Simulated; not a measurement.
# Ga4Ti4Fe8, r2SCAN: a self-consistent calculation at fixed positions

Program: an electronic-structure code (development build), plane waves with its own PAW datasets. The cell is a slab in vacuum. It was generated, and needn't be a real material.

## Input

Lengths are in Å, energies in eV and positions fractional. Keys for the starting density, mixing and convergence are left out.

```yaml
crystal:
  lattice:
    - [4.250835, 0.0, 0.0]
    - [2.081273, 3.685383, 0.0]
    - [0.0, 0.0, 30.08388317]
  atoms:
    - { symbol: Ga, position: [0.107763, 0.130707, 0.31403181] }
    - { symbol: Ga, position: [0.520192, 0.398196, 0.43256991] }
    - { symbol: Ga, position: [0.806132, 0.769832, 0.54700377] }
    - { symbol: Ga, position: [0.15656, 0.063317, 0.65580495] }
    - { symbol: Ti, position: [0.827399, 0.753459, 0.37305695] }
    - { symbol: Ti, position: [0.128415, 0.091092, 0.48426435] }
    - { symbol: Ti, position: [0.496413, 0.405272, 0.60239307] }
    - { symbol: Ti, position: [0.807223, 0.739679, 0.71745669] }
    - { symbol: Fe, position: [0.472597, 0.446432, 0.34067724] }
    - { symbol: Fe, position: [0.808949, 0.7674, 0.45742244] }
    - { symbol: Fe, position: [0.137619, 0.086718, 0.57076413] }
    - { symbol: Fe, position: [0.517524, 0.365328, 0.68411105] }
    - { symbol: Fe, position: [0.776945, 0.817318, 0.28254331] }
    - { symbol: Fe, position: [0.137092, 0.129287, 0.39643109] }
    - { symbol: Fe, position: [0.480906, 0.412239, 0.51297011] }
    - { symbol: Fe, position: [0.813807, 0.734754, 0.62825859] }
kpoints:
  mp_grid: { grid: [5, 5, 1], shift: [0.5, 0.0, 0.0] }
magnetization:
  spin_polarized: false
scf:
  occupations: { method: fermi_dirac }
  lower_state_search: "off"
hamiltonian:
  pseudopotentials: { kind: paw }
  xc: r2scan
efield:
  axis: 3
  dipole_correction: true
  amplitude: -0.033
basis:
  ecutwfc: 500
```

## Result

- Free energy: -61059.3080 eV per cell, -3816.2068 eV per atom (its zero depends on the PAW datasets)
- Energy extrapolated to zero smearing: -61058.9651 eV per cell
- Valence electrons: 228
- k-points at the start of the run: 13
- Spin: not polarised

Electrons near each atom are the smooth valence density's integral over a sphere (radii in Å: Ga 1.40, Ti 1.40, Fe 1.40). The spheres may overlap, only waves up to 11 Å⁻¹ are summed, and the values aren't ionic charges.

| Atom | Electrons |
|---|---|
| Ga 1 | 12.26 |
| Ga 2 | 12.42 |
| Ga 3 | 12.38 |
| Ga 4 | 12.33 |
| Ti 5 | 11.05 |
| Ti 6 | 11.09 |
| Ti 7 | 11.09 |
| Ti 8 | 10.61 |
| Fe 9 | 15.62 |
| Fe 10 | 15.88 |
| Fe 11 | 15.86 |
| Fe 12 | 15.77 |
| Fe 13 | 15.22 |
| Fe 14 | 15.85 |
| Fe 15 | 15.82 |
| Fe 16 | 15.91 |

Long-wave Fourier components of the smooth valence density, as the integral over the cell of the density times exp(-iG·r), in electrons:

| h k l | d, Å | Re | Im |
|---|---|---|---|
| 0 0 1 | 30.084 | -156 | -2.25 |
| 0 0 2 | 15.042 | 20.0 | -0.41 |
| 0 0 3 | 10.028 | 47.2 | 4.08 |
| 0 0 4 | 7.521 | -19.1 | -1.85 |
| 0 0 5 | 6.017 | -22.3 | -4.52 |
| 0 0 6 | 5.014 | 16.4 | 6.21 |
| 0 0 7 | 4.298 | 11.0 | -0.94 |
| 0 0 8 | 3.760 | -15.0 | -3.30 |
| 1 0 0 | 3.701 | 1.55 | 19.3 |
| 0 1 0 | 3.685 | 2.75 | 0.51 |
| 1 0 1 | 3.674 | -2.40 | -13.6 |
| 1 0 -1 | 3.674 | 0.87 | -0.90 |
| 1 1 0 | 3.663 | -6.83 | 6.89 |
| 0 1 1 | 3.658 | -0.96 | -1.43 |

This state isn't known to be the ground state. Spin polarisation was switched off, and a magnetic state may lie much lower.
